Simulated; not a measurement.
# F6VCPrPt5, r2SCAN: a self-consistent calculation at fixed positions

Program: an electronic-structure code (development build), plane waves with its own PAW datasets. The cell is a stack of two films. It was generated, and needn't be a real material.

## Input

Lengths are in Å, energies in eV and positions fractional. Keys for the starting density, mixing and convergence are left out.

```yaml
crystal:
  lattice:
    - [4.827252, 0.018505, 0.003592]
    - [-0.020321, -5.135138, -0.008389]
    - [0.006843, 0.014552, 9.075112]
  atoms:
    - { symbol: F, position: [0.519206, 0.545457, 0.110177] }
    - { symbol: F, position: [0.034452, 0.055403, 0.109624] }
    - { symbol: F, position: [0.280023, 0.308767, 0.335791] }
    - { symbol: F, position: [0.775792, 0.803682, 0.348943] }
    - { symbol: F, position: [0.029959, 0.541239, 0.113439] }
    - { symbol: F, position: [0.518522, 0.064814, 0.11217] }
    - { symbol: V, position: [0.774447, 0.806163, 0.109924] }
    - { symbol: C, position: [0.270616, 0.3003, 0.114002] }
    - { symbol: Pr, position: [0.205646, 0.752467, 0.863241] }
    - { symbol: Pt, position: [0.716101, 0.999223, 0.647291] }
    - { symbol: Pt, position: [0.722431, 0.506096, 0.640728] }
    - { symbol: Pt, position: [0.701237, 0.248793, 0.858486] }
    - { symbol: Pt, position: [0.207627, 0.744678, 0.575227] }
    - { symbol: Pt, position: [0.221412, 0.251934, 0.7158] }
kpoints:
  mp_grid: { grid: [4, 4, 2], shift: [0.5, 0.5, 0.0] }
magnetization:
  spin_polarized: false
scf:
  occupations: { method: fermi_dirac }
  lower_state_search: standard
hamiltonian:
  pseudopotentials: { kind: paw }
  xc: r2scan
basis:
  ecutwfc: 500
```

## Result

- Free energy: -77649.2765 eV per cell, -5546.3769 eV per atom (its zero depends on the PAW datasets)
- Energy extrapolated to zero smearing: -77649.0122 eV per cell
- Valence electrons: 162
- k-points at the start of the run: 16
- Spin: not polarised

Electrons near each atom are the smooth valence density's integral over a sphere (radii in Å: F 0.96, V 1.40, C 1.06, Pr 1.40, Pt 1.40). The spheres may overlap, only waves up to 11 Å⁻¹ are summed, and the values aren't ionic charges.

| Atom | Electrons |
|---|---|
| F 1 | 6.79 |
| F 2 | 6.81 |
| F 3 | 6.54 |
| F 4 | 6.61 |
| F 5 | 6.80 |
| F 6 | 6.80 |
| V 7 | 13.46 |
| C 8 | 3.30 |
| Pr 9 | 10.46 |
| Pt 10 | 17.20 |
| Pt 11 | 17.15 |
| Pt 12 | 17.25 |
| Pt 13 | 16.89 |
| Pt 14 | 17.04 |

Long-wave Fourier components of the smooth valence density, as its integral over the cell times exp(-iG·r), in electrons:

| h k l | d, Å | Re | Im |
|---|---|---|---|
| 0 0 1 | 9.075 | 3.88 | 33.6 |
| 0 1 0 | 5.135 | 1.70 | 0.77 |
| 1 0 0 | 4.827 | -0.16 | 11.9 |
| 0 0 2 | 4.537 | -14.5 | -48.2 |
| 0 1 -1 | 4.475 | -11.9 | -8.50 |
| 0 1 1 | 4.463 | 17.5 | -10.3 |
| 1 0 1 | 4.264 | -3.39 | 3.48 |
| 1 0 -1 | 4.259 | 1.71 | 7.60 |
| 1 -1 0 | 3.531 | 4.89 | -2.13 |
| 1 1 0 | 3.503 | -3.50 | 18.4 |
| 0 1 -2 | 3.406 | -15.5 | 22.1 |
| 0 1 2 | 3.395 | 15.2 | 19.9 |
| 1 0 2 | 3.309 | 10.1 | -2.74 |
| 1 0 -2 | 3.304 | -6.30 | 0.72 |

This state isn't known to be the ground state.
